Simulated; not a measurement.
# TlSc3Ga, PBEsol: a self-consistent calculation at fixed positions

Program: an electronic-structure code (development build), plane waves with its own PAW datasets. The cell is a known structure type with other elements put in, then strained and with its atoms displaced. It was generated, and needn't be a real material.

## Input

Lengths are in Å, energies in eV and positions fractional. Keys for the starting density, mixing and convergence are left out.

```yaml
crystal:
  lattice:
    - [4.647861, -0.027034, -0.024295]
    - [-0.027034, 4.655421, 0.063536]
    - [-0.024295, 0.063536, 4.640723]
  atoms:
    - { symbol: Tl, position: [0.999089, 0.020853, 0.006845] }
    - { symbol: Sc, position: [0.998727, 0.573513, 0.561609] }
    - { symbol: Sc, position: [0.4899, 0.985829, 0.501989] }
    - { symbol: Sc, position: [0.529612, 0.542055, 0.975772] }
    - { symbol: Ga, position: [0.452903, 0.474707, 0.449071] }
kpoints:
  mp_grid: { grid: [4, 4, 4], shift: [0.0, 0.5, 0.0] }
magnetization:
  spin_polarized: false
scf:
  occupations: { method: fermi_dirac, width: 0.0626 }
  lower_state_search: "off"
hamiltonian:
  pseudopotentials: { kind: paw }
  xc: pbesol
basis:
  ecutwfc: 420
```

## Result

- Free energy: -21371.5921 eV per cell, -4274.3184 eV per atom (its zero depends on the PAW datasets)
- Energy extrapolated to zero smearing: -21371.5617 eV per cell
- Valence electrons: 59
- k-points at the start of the run: 32
- Spin: not polarised

Electrons near each atom are the smooth valence density's integral over a sphere (radii in Å: Tl 1.40, Sc 1.40, Ga 1.40). The spheres may overlap, only waves up to 11 Å⁻¹ are summed, and the values aren't ionic charges.

| Atom | Electrons |
|---|---|
| Tl 1 | 11.41 |
| Sc 2 | 9.83 |
| Sc 3 | 9.84 |
| Sc 4 | 9.86 |
| Ga 5 | 13.11 |

Long-wave Fourier components of the smooth valence density, as its integral over the cell times exp(-iG·r), in electrons:

| h k l | d, Å | Re | Im |
|---|---|---|---|
| 0 1 0 | 4.654 | -8.53 | 3.71 |
| 1 0 0 | 4.647 | -9.09 | -2.11 |
| 0 0 1 | 4.639 | -8.65 | 0.67 |
| 0 1 1 | 3.331 | 7.08 | -1.80 |
| 1 -1 0 | 3.307 | 11.1 | 0.04 |
| 1 0 -1 | 3.300 | 11.4 | 0.33 |
| 1 1 0 | 3.270 | 9.51 | 2.25 |
| 1 0 1 | 3.267 | 9.18 | 8.32 |
| 0 1 -1 | 3.242 | 10.8 | -0.68 |
| 1 -1 -1 | 2.728 | 13.0 | 6.49 |
| 1 1 1 | 2.688 | 14.8 | -12.1 |
| 1 -1 1 | 2.660 | 15.1 | -1.64 |
| 1 1 -1 | 2.658 | 13.4 | -4.26 |
| 0 2 0 | 2.327 | 24.0 | -4.53 |

This state isn't known to be the ground state.
